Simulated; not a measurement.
# EuSn2Ir2, PBE: a self-consistent calculation at fixed positions

Program: an electronic-structure code (development build), plane waves with its own PAW datasets. The cell is a known structure type with other elements put in, then strained and with its atoms displaced. It was generated, and needn't be a real material.

## Input

Lengths are in Å, energies in eV and positions fractional. Keys for the starting density, mixing and convergence are left out.

```yaml
crystal:
  lattice:
    - [-0.03157, 4.335028, 0.026289]
    - [4.422088, -0.03157, 0.061444]
    - [2.119034, 2.119116, -5.417446]
  atoms:
    - { symbol: Eu, position: [0.034133, 0.972226, 0.99818] }
    - { symbol: Sn, position: [0.363702, 0.403219, 0.27054] }
    - { symbol: Sn, position: [0.624753, 0.636083, 0.745881] }
    - { symbol: Ir, position: [0.752231, 0.216176, 0.510588] }
    - { symbol: Ir, position: [0.241214, 0.725146, 0.518434] }
kpoints:
  mp_grid: { grid: [5, 4, 4], shift: [0.5, 0.0, 0.5] }
magnetization:
  spin_polarized: false
scf:
  occupations: { method: fermi_dirac }
  lower_state_search: "off"
hamiltonian:
  pseudopotentials: { kind: paw }
  xc: pbe
basis:
  ecutwfc: 420
```

## Result

- Free energy: -44679.9029 eV per cell, -8935.9806 eV per atom (its zero depends on the PAW datasets)
- Energy extrapolated to zero smearing: -44679.4443 eV per cell
- Valence electrons: 79
- k-points at the start of the run: 40
- Spin: not polarised

Electrons near each atom are the smooth valence density's integral over a sphere (radii in Å: Eu 1.40, Sn 1.40, Ir 1.40). The spheres may overlap, only waves up to 11 Å⁻¹ are summed, and the values aren't ionic charges.

| Atom | Electrons |
|---|---|
| Eu 1 | 14.71 |
| Sn 2 | 12.77 |
| Sn 3 | 12.81 |
| Ir 4 | 16.12 |
| Ir 5 | 16.20 |

Long-wave Fourier components of the smooth valence density, as its integral over the cell times exp(-iG·r), in electrons:

| h k l | d, Å | Re | Im |
|---|---|---|---|
| 0 0 1 | 5.459 | -16.6 | 2.87 |
| 0 1 0 | 4.138 | -2.44 | 4.14 |
| 0 1 1 | 4.058 | -1.65 | 4.26 |
| 1 0 0 | 4.046 | -1.17 | -3.06 |
| 1 0 1 | 4.012 | -2.15 | -2.20 |
| 1 -1 0 | 3.118 | 5.29 | 2.32 |
| 1 1 1 | 3.072 | 5.87 | -4.93 |
| 0 1 -1 | 2.849 | 20.2 | 0.67 |
| 1 0 -1 | 2.804 | 19.6 | -1.10 |
| 0 1 2 | 2.772 | 22.5 | -1.08 |
| 1 0 2 | 2.771 | 20.4 | -2.47 |
| 0 0 2 | 2.730 | 11.5 | -1.51 |
| 1 -1 1 | 2.720 | 25.6 | -7.77 |
| 1 1 0 | 2.710 | 26.5 | 3.30 |

This state isn't known to be the ground state.
